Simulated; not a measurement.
# Ni4Pr2, r2SCAN: a self-consistent calculation at fixed positions

Program: an electronic-structure code (development build), plane waves with its own PAW datasets. The cell matches entry 1538822 of the Crystallography Open Database, at 1.043 times its volume per atom.

## Input

Lengths are in Å, energies in eV and positions fractional. Keys for the starting density, mixing and convergence are left out.

```yaml
crystal:
  lattice:
    - [0.0, 3.69330414, 3.69330414]
    - [3.69330414, 0.0, 3.69330414]
    - [3.69330414, 3.69330414, 0.0]
  atoms:
    - { symbol: Ni, position: [0.625, 0.625, 0.625], spin: 2.0 }
    - { symbol: Ni, position: [0.125, 0.625, 0.625], spin: 2.0 }
    - { symbol: Ni, position: [0.625, 0.625, 0.125], spin: 2.0 }
    - { symbol: Ni, position: [0.625, 0.125, 0.625], spin: 2.0 }
    - { symbol: Pr, position: [0.0, 0.0, 0.0], spin: 2.0 }
    - { symbol: Pr, position: [0.25, 0.25, 0.25], spin: 2.0 }
kpoints:
  mp_grid: { grid: [4, 4, 4], shift: [0.0, 0.0, 0.0] }
magnetization:
  spin_polarized: true
scf:
  occupations: { method: fermi_dirac, width: 0.044 }
hamiltonian:
  pseudopotentials: { kind: paw }
  xc: r2scan
basis:
  ecutwfc: 500
```

## Result

- Free energy: -37280.1881 eV per cell, -6213.3647 eV per atom (its zero depends on the PAW datasets)
- Energy extrapolated to zero smearing: -37280.1720 eV per cell
- Valence electrons: 98
- k-points at the start of the run: 36 (the crystal's symmetry wasn't imposed)
- Spin: collinear
- Total spin moment of the cell: about 4.5 μB

Electrons near each atom are the smooth valence density's integral over a sphere (radii in Å: Ni 1.38, Pr 1.40). The spheres may overlap, only waves up to 11 Å⁻¹ are summed, and the values aren't ionic charges. The spin moments are the program's own, from other spheres that don't overlap.

| Atom | Electrons | Spin moment, μB |
|---|---|---|
| Ni 1 | 17.61 | -0.14 |
| Ni 2 | 17.61 | -0.16 |
| Ni 3 | 17.61 | -0.14 |
| Ni 4 | 17.61 | -0.14 |
| Pr 5 | 10.61 | 2.21 |
| Pr 6 | 10.61 | 2.21 |

Long-wave Fourier components of the smooth valence density, as its integral over the cell times exp(-iG·r), in electrons:

| h k l | d, Å | Re | Im |
|---|---|---|---|
| 0 1 0 | 4.265 | -13.8 | 13.8 |
| 1 0 0 | 4.265 | -13.8 | 13.8 |
| 0 0 1 | 4.265 | -13.8 | 13.8 |
| 1 1 1 | 4.265 | -13.8 | -13.8 |
| 0 1 -1 | 2.612 | 8.97 | 0.00 |
| 1 0 -1 | 2.612 | 8.94 | 0.00 |
| 1 -1 0 | 2.612 | 8.98 | 0.00 |
| 1 2 1 | 2.612 | 8.97 | 0.00 |
| 2 1 1 | 2.612 | 8.94 | 0.00 |
| 1 1 2 | 2.612 | 8.95 | 0.00 |
| 0 2 1 | 2.227 | 19.4 | 19.4 |
| 1 1 -1 | 2.227 | 19.4 | -19.4 |
| 1 2 0 | 2.227 | 19.4 | 19.4 |
| 1 -1 1 | 2.227 | 19.4 | -19.4 |

This state isn't known to be the ground state. An open f shell has many self-consistent states, and a run often ends in a higher one.
